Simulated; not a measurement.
# Ni3La2In3, PBE with spin-orbit coupling: a self-consistent calculation at fixed positions

Program: an electronic-structure code (development build), plane waves with its own PAW datasets. The cell is a crystal's, with a point defect. It was generated, and needn't be a real material.

## Input

Lengths are in Å, energies in eV and positions fractional. Keys for the starting density, mixing and convergence are left out.

```yaml
crystal:
  lattice:
    - [4.33471, 0.001524, 0.007917]
    - [2.165527, -5.31709, 0.077036]
    - [-0.013936, 0.10726, -7.405835]
  atoms:
    - { symbol: Ni, position: [0.774958, 0.395128, 0.704295] }
    - { symbol: Ni, position: [0.180477, 0.56943, 0.277679] }
    - { symbol: La, position: [0.094156, 0.900091, 0.762249] }
    - { symbol: La, position: [0.919275, 0.218435, 0.265116] }
    - { symbol: In, position: [0.389251, 0.270802, 0.960537] }
    - { symbol: In, position: [0.628325, 0.70628, 0.414296] }
    - { symbol: Ni, position: [0.647554, 0.70985, 0.075988] }
    - { symbol: In, position: [0.336537, 0.336831, 0.53445] }
kpoints:
  mp_grid: { grid: [5, 4, 3], shift: [0.0, 0.5, 0.0] }
magnetization:
  noncollinear: true
  spin_orbit: true
scf:
  occupations: { method: fermi_dirac }
hamiltonian:
  pseudopotentials: { kind: paw_fr }
  xc: pbe
basis:
  ecutwfc: 420
```

## Result

- Free energy: -46830.6098 eV per cell, -5853.8262 eV per atom (its zero depends on the PAW datasets)
- Energy extrapolated to zero smearing: -46830.5266 eV per cell
- Valence electrons: 115
- k-points at the start of the run: 30
- Spin: spinor wavefunctions, with every site's spin moment under 0.01 μB

Electrons near each atom are the smooth valence density's integral over a sphere (radii in Å: Ni 1.38, La 1.40, In 1.40). The spheres may overlap, only waves up to 11 Å⁻¹ are summed, and the values aren't ionic charges.

| Atom | Electrons |
|---|---|
| Ni 1 | 17.65 |
| Ni 2 | 17.93 |
| La 3 | 8.24 |
| La 4 | 8.43 |
| In 5 | 11.54 |
| In 6 | 11.81 |
| Ni 7 | 17.34 |
| In 8 | 11.90 |

Long-wave Fourier components of the smooth valence density, as its integral over the cell times exp(-iG·r), in electrons:

| h k l | d, Å | Re | Im |
|---|---|---|---|
| 0 0 1 | 7.404 | -2.89 | -8.97 |
| 0 1 0 | 5.316 | -34.1 | 0.16 |
| 0 1 -1 | 4.377 | -12.7 | -1.24 |
| 0 1 1 | 4.262 | 30.2 | 14.4 |
| 1 0 0 | 4.015 | -8.66 | 5.82 |
| 1 1 0 | 4.013 | -6.51 | -6.33 |
| 0 0 2 | 3.702 | -8.54 | -4.96 |
| 1 1 -1 | 3.549 | -17.0 | -15.8 |
| 1 0 1 | 3.540 | -16.7 | 5.04 |
| 1 0 -1 | 3.519 | 3.56 | 4.29 |
| 1 1 1 | 3.507 | 3.33 | 10.3 |
| 0 1 -2 | 3.079 | 10.3 | -2.70 |
| 0 1 2 | 2.998 | 8.51 | 6.16 |
| 1 -1 0 | 2.745 | 10.8 | 3.06 |

This state isn't known to be the ground state.
